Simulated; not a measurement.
# ScBaFe2O5, a composed functional: a self-consistent calculation at fixed positions

Program: an electronic-structure code (development build), plane waves with its own PAW datasets. The cell is a known structure type with other elements put in, at an estimated volume. It was generated, and needn't be a real material.

## Input

Lengths are in Å, energies in eV and positions fractional. Keys for the starting density, mixing and convergence are left out.

```yaml
crystal:
  lattice:
    - [3.89825913, 0.0, 0.0]
    - [0.0, 3.88374473, 0.0]
    - [0.0, 0.0, 7.50365953]
  atoms:
    - { symbol: Sc, position: [0.0, 0.0, 0.5] }
    - { symbol: Ba, position: [0.0, 0.0, 0.0] }
    - { symbol: Fe, position: [0.5, 0.5, 0.26414] }
    - { symbol: Fe, position: [0.5, 0.5, 0.73586] }
    - { symbol: O, position: [0.5, 0.5, 0.0] }
    - { symbol: O, position: [0.5, 0.0, 0.314] }
    - { symbol: O, position: [0.5, 0.0, 0.686] }
    - { symbol: O, position: [0.0, 0.5, 0.3125] }
    - { symbol: O, position: [0.0, 0.5, 0.6875] }
kpoints:
  mp_grid: { grid: [5, 5, 3], shift: [0.5, 0.5, 0.5] }
magnetization:
  spin_polarized: false
scf:
  occupations: { method: fermi_dirac, width: 0.04 }
  lower_state_search: "off"
hamiltonian:
  pseudopotentials: { kind: paw }
  xc: { exchange: { rpw86: 0.44, slater: 0.56 }, correlation: pbesol }
basis:
  ecutwfc: 420
```

## Result

- Free energy: -19662.1593 eV per cell, -2184.6844 eV per atom (its zero depends on the PAW datasets)
- Energy extrapolated to zero smearing: -19662.1272 eV per cell
- Valence electrons: 83
- k-points at the start of the run: 18
- Spin: not polarised

Electrons near each atom are the smooth valence density's integral over a sphere (radii in Å: Sc 1.40, Ba 1.40, Fe 1.40, O 0.95). The spheres may overlap, only waves up to 11 Å⁻¹ are summed, and the values aren't ionic charges.

| Atom | Electrons |
|---|---|
| Sc 1 | 9.37 |
| Ba 2 | 7.36 |
| Fe 3 | 16.18 |
| Fe 4 | 16.18 |
| O 5 | 5.61 |
| O 6 | 5.61 |
| O 7 | 5.61 |
| O 8 | 5.61 |
| O 9 | 5.61 |

Long-wave Fourier components of the smooth valence density, as its integral over the cell times exp(-iG·r), in electrons:

| h k l | d, Å | Re | Im |
|---|---|---|---|
| 0 0 1 | 7.504 | -7.37 | 0.00 |
| 1 0 0 | 3.898 | -18.1 | 0.00 |
| 0 1 0 | 3.884 | -18.1 | 0.00 |
| 0 0 2 | 3.752 | -21.7 | 0.00 |
| 1 0 1 | 3.459 | -5.25 | 0.00 |
| 1 0 -1 | 3.459 | -5.25 | 0.00 |
| 0 1 1 | 3.449 | -5.41 | 0.00 |
| 0 1 -1 | 3.449 | -5.41 | 0.00 |
| 1 1 0 | 2.751 | 17.6 | 0.00 |
| 1 -1 0 | 2.751 | 17.6 | 0.00 |
| 1 0 2 | 2.703 | 25.2 | 0.00 |
| 1 0 -2 | 2.703 | 25.2 | 0.00 |
| 0 1 2 | 2.698 | 25.3 | 0.00 |
| 0 1 -2 | 2.698 | 25.3 | 0.00 |

This state isn't known to be the ground state.
